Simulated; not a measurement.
# S4CdAl2, r2SCAN: a self-consistent calculation at fixed positions

Program: an electronic-structure code (development build), plane waves with its own PAW datasets. The cell is strained, with displaced atoms. It was generated, and needn't be a real material.

## Input

Lengths are in Å, energies in eV and positions fractional. Keys for the starting density, mixing and convergence are left out.

```yaml
crystal:
  lattice:
    - [-0.114945, 5.450324, 0.070454]
    - [5.476058, -0.114945, 0.077548]
    - [2.608639, 2.602351, -5.034794]
  atoms:
    - { symbol: S, position: [0.366759, 0.381403, 0.741745] }
    - { symbol: S, position: [0.616182, 0.11271, 0.263252] }
    - { symbol: S, position: [0.889887, 0.876882, 0.733569] }
    - { symbol: S, position: [0.121232, 0.628628, 0.249009] }
    - { symbol: Cd, position: [0.498839, 0.500645, 0.002122] }
    - { symbol: Al, position: [0.746131, 0.249361, 0.503559] }
    - { symbol: Al, position: [0.004324, 0.001943, 0.996007] }
kpoints:
  mp_grid: { grid: [4, 4, 4], shift: [0.0, 0.0, 0.5] }
magnetization:
  spin_polarized: false
scf:
  occupations: { method: fermi_dirac }
  lower_state_search: "off"
hamiltonian:
  pseudopotentials: { kind: paw }
  xc: r2scan
basis:
  ecutwfc: 500
```

## Result

- Free energy: -12979.4831 eV per cell, -1854.2119 eV per atom (its zero depends on the PAW datasets)
- Energy extrapolated to zero smearing: -12979.4831 eV per cell
- Valence electrons: 50
- k-points at the start of the run: 32
- Spin: not polarised

Electrons near each atom are the smooth valence density's integral over a sphere (radii in Å: S 1.32, Cd 1.40, Al 1.40). The spheres may overlap, only waves up to 11 Å⁻¹ are summed, and the values aren't ionic charges.

| Atom | Electrons |
|---|---|
| S 1 | 5.52 |
| S 2 | 5.49 |
| S 3 | 5.49 |
| S 4 | 5.50 |
| Cd 5 | 19.11 |
| Al 6 | 2.28 |
| Al 7 | 2.24 |

Long-wave Fourier components of the smooth valence density, as its integral over the cell times exp(-iG·r), in electrons:

| h k l | d, Å | Re | Im |
|---|---|---|---|
| 0 0 1 | 5.106 | 16.0 | -0.19 |
| 0 1 0 | 4.882 | -15.1 | -0.94 |
| 1 0 0 | 4.859 | -15.0 | 0.66 |
| 0 1 1 | 4.765 | -15.5 | 1.40 |
| 1 0 1 | 4.753 | -14.8 | -1.13 |
| 1 -1 0 | 3.944 | 15.4 | 0.08 |
| 1 1 1 | 3.780 | 15.2 | -0.20 |
| 1 -1 1 | 3.124 | 14.5 | 11.5 |
| 1 -1 -1 | 3.119 | 14.7 | -11.1 |
| 1 1 0 | 3.095 | 14.6 | 11.3 |
| 1 1 2 | 2.983 | 14.7 | -10.8 |
| 0 1 -1 | 2.929 | -13.3 | 0.36 |
| 1 0 -1 | 2.921 | -13.0 | -1.04 |
| 0 1 2 | 2.853 | -12.3 | 0.18 |

This state isn't known to be the ground state.
